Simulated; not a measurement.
# Zr4Cu2S8, r2SCAN: a self-consistent calculation at fixed positions

Program: an electronic-structure code (development build), plane waves with its own PAW datasets. The cell is a slab in vacuum. It was generated, and needn't be a real material.

## Input

Lengths are in Å, energies in eV and positions fractional. Keys for the starting density, mixing and convergence are left out.

```yaml
crystal:
  lattice:
    - [7.664256, 0.0, 0.0]
    - [3.363227, -6.5023, 0.0]
    - [0.0, 0.0, 21.63628384]
  atoms:
    - { symbol: Zr, position: [0.921861, 0.887131, 0.60508707] }
    - { symbol: Zr, position: [0.781307, 0.740141, 0.45869008] }
    - { symbol: Zr, position: [0.430068, 0.896104, 0.60714141] }
    - { symbol: Zr, position: [0.92128, 0.363771, 0.60087421] }
    - { symbol: Cu, position: [0.12205, 0.039633, 0.426846] }
    - { symbol: Cu, position: [0.426187, 0.402337, 0.50358425] }
    - { symbol: S, position: [0.62967, 0.538173, 0.53663766] }
    - { symbol: S, position: [0.107002, 0.035514, 0.53468676] }
    - { symbol: S, position: [0.088727, 0.540541, 0.53314886] }
    - { symbol: S, position: [0.897607, 0.441135, 0.39895466] }
    - { symbol: S, position: [0.418193, 0.408662, 0.40205252] }
    - { symbol: S, position: [0.92111, 0.884209, 0.39285859] }
    - { symbol: S, position: [0.58608, 0.069346, 0.5349119] }
    - { symbol: S, position: [0.429161, 0.903379, 0.39734755] }
kpoints:
  mp_grid: { grid: [3, 3, 1], shift: [0.0, 0.5, 0.0] }
magnetization:
  spin_polarized: false
scf:
  occupations: { method: cold, width: 0.0168 }
  lower_state_search: "off"
hamiltonian:
  pseudopotentials: { kind: paw }
  xc: r2scan
efield:
  axis: 3
  dipole_correction: true
  amplitude: 0.2
basis:
  ecutwfc: 500
```

## Result

- Free energy: -37290.6637 eV per cell, -2663.6188 eV per atom (its zero depends on the PAW datasets)
- Energy extrapolated to zero smearing: -37290.6638 eV per cell
- Valence electrons: 134
- k-points at the start of the run: 5
- Spin: not polarised

Electrons near each atom are the smooth valence density's integral over a sphere (radii in Å: Zr 1.40, Cu 1.40, S 1.32). The spheres may overlap, only waves up to 11 Å⁻¹ are summed, and the values aren't ionic charges.

| Atom | Electrons |
|---|---|
| Zr 1 | 9.73 |
| Zr 2 | 10.11 |
| Zr 3 | 9.71 |
| Zr 4 | 9.87 |
| Cu 5 | 18.44 |
| Cu 6 | 18.71 |
| S 7 | 5.40 |
| S 8 | 5.38 |
| S 9 | 5.35 |
| S 10 | 5.19 |
| S 11 | 4.95 |
| S 12 | 5.28 |
| S 13 | 5.37 |
| S 14 | 5.12 |

Long-wave Fourier components of the smooth valence density, as its integral over the cell times exp(-iG·r), in electrons:

| h k l | d, Å | Re | Im |
|---|---|---|---|
| 0 0 1 | 21.636 | -117 | 1.24 |
| 0 0 2 | 10.818 | 74.8 | -0.52 |
| 0 0 3 | 7.212 | -26.2 | -2.09 |
| 1 0 0 | 6.808 | 7.56 | -3.83 |
| 0 1 0 | 6.502 | 9.68 | 1.23 |
| 1 0 1 | 6.494 | -9.89 | 2.93 |
| 1 0 -1 | 6.494 | 1.11 | 5.67 |
| 1 1 0 | 6.392 | 3.02 | -7.26 |
| 0 1 1 | 6.227 | -6.93 | -1.30 |
| 0 1 -1 | 6.227 | -4.71 | 2.20 |
| 1 1 1 | 6.130 | -3.99 | 1.14 |
| 1 1 -1 | 6.130 | -2.78 | 6.68 |
| 1 0 2 | 5.762 | 5.21 | -1.73 |
| 1 0 -2 | 5.762 | -12.7 | -8.70 |

This state isn't known to be the ground state.
